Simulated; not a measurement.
# In2Br6, r2SCAN: a self-consistent calculation at fixed positions

Program: an electronic-structure code (development build), plane waves with its own PAW datasets. The cell is a slab in vacuum. It was generated, and needn't be a real material.

## Input

Lengths are in Å, energies in eV and positions fractional. Keys for the starting density, mixing and convergence are left out.

```yaml
crystal:
  lattice:
    - [6.674456, 0.0, 0.0]
    - [0.815396, 6.618525, 0.0]
    - [0.0, 0.0, 21.48027879]
  atoms:
    - { symbol: In, position: [0.036854, 0.18365, 0.58356676] }
    - { symbol: In, position: [0.596777, 0.145558, 0.4950777] }
    - { symbol: Br, position: [0.408454, 0.956682, 0.60428819] }
    - { symbol: Br, position: [0.207427, 0.384445, 0.47758059] }
    - { symbol: Br, position: [0.914521, 0.886242, 0.53076638] }
    - { symbol: Br, position: [0.717103, 0.262863, 0.39571181] }
    - { symbol: Br, position: [0.67196, 0.421922, 0.5650588] }
    - { symbol: Br, position: [0.475199, 0.84848, 0.42523585] }
kpoints:
  mp_grid: { grid: [3, 3, 1], shift: [0.5, 0.0, 0.0] }
magnetization:
  spin_polarized: false
scf:
  occupations: { method: fermi_dirac }
  lower_state_search: "off"
hamiltonian:
  pseudopotentials: { kind: paw }
  xc: r2scan
efield:
  axis: 3
  dipole_correction: true
basis:
  ecutwfc: 500
```

## Result

- Free energy: -27985.5392 eV per cell, -3498.1924 eV per atom (its zero depends on the PAW datasets)
- Energy extrapolated to zero smearing: -27985.4477 eV per cell
- Valence electrons: 68
- k-points at the start of the run: 5
- Spin: not polarised

Electrons near each atom are the smooth valence density's integral over a sphere (radii in Å: In 1.40, Br 1.40). The spheres may overlap, only waves up to 11 Å⁻¹ are summed, and the values aren't ionic charges.

| Atom | Electrons |
|---|---|
| In 1 | 11.24 |
| In 2 | 11.41 |
| Br 3 | 6.02 |
| Br 4 | 5.98 |
| Br 5 | 6.12 |
| Br 6 | 6.07 |
| Br 7 | 6.10 |
| Br 8 | 5.98 |

Long-wave Fourier components of the smooth valence density, as the integral over the cell of the density times exp(-iG·r), in electrons:

| h k l | d, Å | Re | Im |
|---|---|---|---|
| 0 0 1 | 21.480 | -60.8 | 5.85 |
| 0 0 2 | 10.740 | 42.3 | -9.80 |
| 0 0 3 | 7.160 | -20.2 | 10.8 |
| 1 0 0 | 6.624 | -6.59 | 7.86 |
| 0 1 0 | 6.619 | 14.9 | -21.3 |
| 1 0 1 | 6.330 | 8.93 | -1.71 |
| 1 0 -1 | 6.330 | 2.77 | -12.8 |
| 0 1 1 | 6.325 | -10.8 | 22.7 |
| 0 1 -1 | 6.325 | -15.3 | 15.5 |
| 1 0 2 | 5.638 | -8.10 | -4.18 |
| 1 0 -2 | 5.638 | -0.31 | 15.6 |
| 0 1 2 | 5.635 | 4.02 | -19.1 |
| 0 1 -2 | 5.635 | 12.6 | -8.16 |
| 0 0 4 | 5.370 | 2.16 | -8.75 |

This state isn't known to be the ground state.
